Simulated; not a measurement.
# IrF6Ba, PBE: a self-consistent calculation at fixed positions

Program: an electronic-structure code (development build), plane waves with its own PAW datasets. The cell matches entry 2016268 of the Crystallography Open Database, at 1.033 times its volume per atom.

## Input

Lengths are in Å, energies in eV and positions fractional. Keys for the starting density, mixing and convergence are left out.

```yaml
crystal:
  lattice:
    - [3.738833, 2.158621, 2.454169]
    - [-3.738833, 2.158621, 2.454169]
    - [0.0, -4.317232, 2.454169]
  atoms:
    - { symbol: Ir, position: [0.0, 0.0, 0.0] }
    - { symbol: F, position: [0.2369, 0.3236, 0.9315] }
    - { symbol: F, position: [0.9315, 0.2369, 0.3236] }
    - { symbol: F, position: [0.3236, 0.9315, 0.2369] }
    - { symbol: F, position: [0.7631, 0.6764, 0.0685] }
    - { symbol: F, position: [0.0685, 0.7631, 0.6764] }
    - { symbol: F, position: [0.6764, 0.0685, 0.7631] }
    - { symbol: Ba, position: [0.5, 0.5001, 0.5] }
kpoints:
  mp_grid: { grid: [4, 4, 4], shift: [0.5, 0.5, 0.5] }
magnetization:
  spin_polarized: false
scf:
  occupations: { method: fermi_dirac }
  lower_state_search: "off"
hamiltonian:
  pseudopotentials: { kind: paw }
  xc: pbe
basis:
  ecutwfc: 420
```

## Result

- Free energy: -22738.0863 eV per cell, -2842.2608 eV per atom (its zero depends on the PAW datasets)
- Energy extrapolated to zero smearing: -22737.9566 eV per cell
- Valence electrons: 69
- k-points at the start of the run: 32
- Spin: not polarised

Electrons near each atom are the smooth valence density's integral over a sphere (radii in Å: Ir 1.40, F 0.96, Ba 1.40). The spheres may overlap, only waves up to 11 Å⁻¹ are summed, and the values aren't ionic charges.

| Atom | Electrons |
|---|---|
| Ir 1 | 16.41 |
| F 2 | 6.71 |
| F 3 | 6.71 |
| F 4 | 6.71 |
| F 5 | 6.71 |
| F 6 | 6.71 |
| F 7 | 6.71 |
| Ba 8 | 7.28 |

Long-wave Fourier components of the smooth valence density, as its integral over the cell times exp(-iG·r), in electrons:

| h k l | d, Å | Re | Im |
|---|---|---|---|
| 0 1 0 | 4.862 | 14.1 | 0.00 |
| 1 0 0 | 4.862 | 14.1 | 0.00 |
| 0 0 1 | 4.862 | 14.1 | 0.00 |
| 0 1 -1 | 3.739 | 13.1 | 0.00 |
| 1 0 -1 | 3.739 | 13.1 | 0.00 |
| 1 -1 0 | 3.739 | 13.1 | 0.00 |
| 1 1 0 | 3.200 | 8.79 | 0.00 |
| 0 1 1 | 3.200 | 8.78 | 0.00 |
| 1 0 1 | 3.200 | 8.78 | 0.00 |
| 1 1 -1 | 2.964 | 15.6 | 0.00 |
| 1 -1 1 | 2.964 | 15.6 | 0.00 |
| 1 -1 -1 | 2.964 | 15.6 | 0.00 |
| 1 1 1 | 2.454 | -23.2 | 0.00 |
| 0 2 0 | 2.431 | 0.95 | 0.00 |

This state isn't known to be the ground state.
